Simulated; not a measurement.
# Ba2Pb4O8, r2SCAN: a self-consistent calculation at fixed positions

Program: an electronic-structure code (development build), plane waves with its own PAW datasets. The cell is a slab in vacuum. It was generated, and needn't be a real material.

## Input

Lengths are in Å, energies in eV and positions fractional. Keys for the starting density, mixing and convergence are left out.

```yaml
crystal:
  lattice:
    - [9.660966, 0.0, 0.0]
    - [0.187674, -10.06173, 0.0]
    - [0.0, 0.0, 19.03019069]
  atoms:
    - { symbol: Ba, position: [0.229029, 0.574135, 0.55209207] }
    - { symbol: Ba, position: [0.738771, 0.582427, 0.5489583] }
    - { symbol: Pb, position: [0.03689, 0.247659, 0.5506137] }
    - { symbol: Pb, position: [0.52559, 0.909422, 0.54837134] }
    - { symbol: Pb, position: [0.44916, 0.243651, 0.54885849] }
    - { symbol: Pb, position: [0.932406, 0.885455, 0.54887481] }
    - { symbol: O, position: [0.231169, 0.251791, 0.55334131] }
    - { symbol: O, position: [0.737, 0.911583, 0.54947495] }
    - { symbol: O, position: [0.002391, 0.747746, 0.49966352] }
    - { symbol: O, position: [0.5073, 0.55939, 0.44665869] }
    - { symbol: O, position: [0.994549, 0.398616, 0.49745004] }
    - { symbol: O, position: [0.499088, 0.907381, 0.45536633] }
    - { symbol: O, position: [0.995456, 0.071942, 0.50880997] }
    - { symbol: O, position: [0.512687, 0.263831, 0.45809771] }
kpoints:
  mp_grid: { grid: [2, 2, 1], shift: [0.0, 0.0, 0.0] }
magnetization:
  spin_polarized: false
scf:
  occupations: { method: gaussian, width: 0.0754 }
  lower_state_search: "off"
hamiltonian:
  pseudopotentials: { kind: paw }
  xc: r2scan
efield:
  axis: 3
  dipole_correction: true
basis:
  ecutwfc: 500
```

## Result

- Free energy: -64140.9858 eV per cell, -4581.4990 eV per atom (its zero depends on the PAW datasets)
- Energy extrapolated to zero smearing: -64140.9504 eV per cell
- Valence electrons: 124
- k-points at the start of the run: 4
- Spin: not polarised

Electrons near each atom are the smooth valence density's integral over a sphere (radii in Å: Ba 1.40, Pb 1.40, O 0.95). The spheres may overlap, only waves up to 11 Å⁻¹ are summed, and the values aren't ionic charges.

| Atom | Electrons |
|---|---|
| Ba 1 | 7.23 |
| Ba 2 | 7.24 |
| Pb 3 | 12.77 |
| Pb 4 | 12.63 |
| Pb 5 | 12.42 |
| Pb 6 | 12.77 |
| O 7 | 5.76 |
| O 8 | 5.76 |
| O 9 | 5.71 |
| O 10 | 5.25 |
| O 11 | 5.63 |
| O 12 | 5.63 |
| O 13 | 5.63 |
| O 14 | 5.56 |

Long-wave Fourier components of the smooth valence density, as its integral over the cell times exp(-iG·r), in electrons:

| h k l | d, Å | Re | Im |
|---|---|---|---|
| 0 0 1 | 19.030 | -117 | 20.9 |
| 0 1 0 | 10.062 | 10.9 | -5.95 |
| 1 0 0 | 9.659 | -0.36 | 1.44 |
| 0 0 2 | 9.515 | 97.8 | -37.2 |
| 0 1 1 | 8.895 | -8.40 | 10.1 |
| 0 1 -1 | 8.895 | -12.5 | 1.14 |
| 1 0 1 | 8.613 | -0.05 | 4.10 |
| 1 0 -1 | 8.613 | -0.87 | -7.06 |
| 1 1 0 | 7.034 | -21.0 | 10.1 |
| 0 1 2 | 6.913 | 5.32 | -13.1 |
| 0 1 -2 | 6.913 | 12.9 | 3.62 |
| 1 -1 0 | 6.904 | 18.0 | 9.89 |
| 1 0 2 | 6.779 | 2.03 | -8.84 |
| 1 0 -2 | 6.779 | 3.42 | 12.0 |

This state isn't known to be the ground state.
